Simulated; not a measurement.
# CdHgO2Cu, a composed functional: a self-consistent calculation at fixed positions

Program: an electronic-structure code (development build), plane waves with its own PAW datasets. The cell is a crystal's, with a point defect. It was generated, and needn't be a real material.

## Input

Lengths are in Å, energies in eV and positions fractional. Keys for the starting density, mixing and convergence are left out.

```yaml
crystal:
  lattice:
    - [3.080542, 1.816764, 0.002263]
    - [3.068774, -1.796538, -0.013559]
    - [0.145105, -0.026485, -6.12644]
  atoms:
    - { symbol: Cd, position: [0.990442, 0.998262, 0.005517] }
    - { symbol: Hg, position: [0.484536, 0.496111, 0.502023] }
    - { symbol: O, position: [0.321766, 0.333866, 0.202852] }
    - { symbol: O, position: [0.64375, 0.677005, 0.791467] }
    - { symbol: Cu, position: [0.682559, 0.901994, 0.308542], spin: 1.0 }
kpoints:
  mp_grid: { grid: [4, 4, 2], shift: [0, 0, 0] }
magnetization:
  spin_polarized: true
scf:
  occupations: { method: methfessel_paxton, width: 0.011 }
hamiltonian:
  pseudopotentials: { kind: paw }
  xc: { preset: r2scan0, exx: 0.141 }
basis:
  ecutwfc: 500
```

## Result

The hybrid ran on the mesh above. Its free energy and density were then corrected to a 6×6×3 mesh, by adding the change that an r2SCAN run showed between the two meshes.

- Free energy: -29853.7864 eV per cell, -5970.7573 eV per atom (its zero depends on the PAW datasets)
- Valence electrons: 71
- k-points at the start of the run: 20
- Spin: collinear
- Total spin moment of the cell: about 0.3 μB

Electrons near each atom are the smooth valence density's integral over a sphere (radii in Å: Cd 1.40, Hg 1.40, O 0.95, Cu 1.40). The spheres may overlap, only waves up to 11 Å⁻¹ are summed, and the values aren't ionic charges. The spin moments are the program's own, from other spheres that don't overlap.

| Atom | Electrons | Spin moment, μB |
|---|---|---|
| Cd 1 | 18.68 | 0.00 |
| Hg 2 | 19.01 | 0.04 |
| O 3 | 5.92 | 0.09 |
| O 4 | 5.58 | 0.10 |
| Cu 5 | 20.58 | 0.03 |

Long-wave Fourier components of the smooth valence density, as its integral over the cell times exp(-iG·r), in electrons:

| h k l | d, Å | Re | Im |
|---|---|---|---|
| 0 0 1 | 6.126 | -2.96 | -16.7 |
| 1 0 0 | 3.124 | -9.98 | 12.7 |
| 0 1 0 | 3.106 | 8.73 | 8.57 |
| 1 1 0 | 3.074 | 9.05 | 9.63 |
| 0 0 2 | 3.063 | 7.68 | 8.41 |
| 0 1 1 | 2.793 | 19.6 | -13.7 |
| 1 0 1 | 2.789 | 30.4 | 1.02 |
| 1 0 -1 | 2.777 | 20.1 | -7.04 |
| 1 1 1 | 2.776 | 18.1 | 8.41 |
| 0 1 -1 | 2.748 | 18.5 | 8.45 |
| 1 1 -1 | 2.720 | -9.20 | -14.3 |
| 0 1 2 | 2.204 | -11.3 | 0.85 |
| 1 1 2 | 2.198 | 29.1 | -10.2 |
| 1 0 2 | 2.193 | -2.39 | -12.5 |

This state isn't known to be the ground state.
